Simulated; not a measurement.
# Pd2Br4, r2SCAN: a self-consistent calculation at fixed positions

Program: an electronic-structure code (development build), plane waves with its own PAW datasets. The cell is a known structure type with other elements put in, at an estimated volume. It was generated, and needn't be a real material.

## Input

Lengths are in Å, energies in eV and positions fractional. Keys for the starting density, mixing and convergence are left out.

```yaml
crystal:
  lattice:
    - [3.960574, 0.0, 0.0]
    - [0.0, 3.471999, 0.0]
    - [0.0, 0.0, 11.434728]
  atoms:
    - { symbol: Pd, position: [0.0, 0.5, 0.0] }
    - { symbol: Pd, position: [0.5, 0.0, 0.5] }
    - { symbol: Br, position: [0.173, 0.0, 0.132] }
    - { symbol: Br, position: [0.327, 0.5, 0.632] }
    - { symbol: Br, position: [0.673, 0.5, 0.368] }
    - { symbol: Br, position: [0.827, 0.0, 0.868] }
kpoints:
  mp_grid: { grid: [5, 5, 2], shift: [0.5, 0.5, 0.5] }
magnetization:
  spin_polarized: false
scf:
  occupations: { method: fermi_dirac }
  lower_state_search: "off"
hamiltonian:
  pseudopotentials: { kind: paw }
  xc: r2scan
basis:
  ecutwfc: 500
```

## Result

- Free energy: -25145.2286 eV per cell, -4190.8714 eV per atom (its zero depends on the PAW datasets)
- Energy extrapolated to zero smearing: -25145.2271 eV per cell
- Valence electrons: 64
- k-points at the start of the run: 9
- Spin: not polarised

Electrons near each atom are the smooth valence density's integral over a sphere (radii in Å: Pd 1.40, Br 1.40). The spheres may overlap, only waves up to 11 Å⁻¹ are summed, and the values aren't ionic charges.

| Atom | Electrons |
|---|---|
| Pd 1 | 17.45 |
| Pd 2 | 17.45 |
| Br 3 | 6.19 |
| Br 4 | 6.19 |
| Br 5 | 6.19 |
| Br 6 | 6.19 |

Long-wave Fourier components of the smooth valence density, as the integral over the cell of the density times exp(-iG·r), in electrons:

| h k l | d, Å | Re | Im |
|---|---|---|---|
| 0 0 2 | 5.717 | 29.6 | 0.00 |
| 1 0 1 | 3.742 | 31.5 | 0.00 |
| 1 0 -1 | 3.742 | 31.5 | 0.00 |
| 0 1 1 | 3.322 | -15.9 | 0.00 |
| 0 1 -1 | 3.322 | -15.9 | 0.00 |
| 1 0 2 | 3.256 | -11.2 | 0.00 |
| 1 0 -2 | 3.256 | 11.2 | 0.00 |
| 0 0 4 | 2.859 | 12.2 | 0.00 |
| 1 0 3 | 2.746 | 18.0 | 0.00 |
| 1 0 -3 | 2.746 | 18.0 | 0.00 |
| 1 1 0 | 2.611 | -16.7 | 0.00 |
| 1 -1 0 | 2.611 | -16.7 | 0.00 |
| 0 1 3 | 2.567 | -26.9 | 0.00 |
| 0 1 -3 | 2.567 | -26.9 | 0.00 |

This state isn't known to be the ground state.
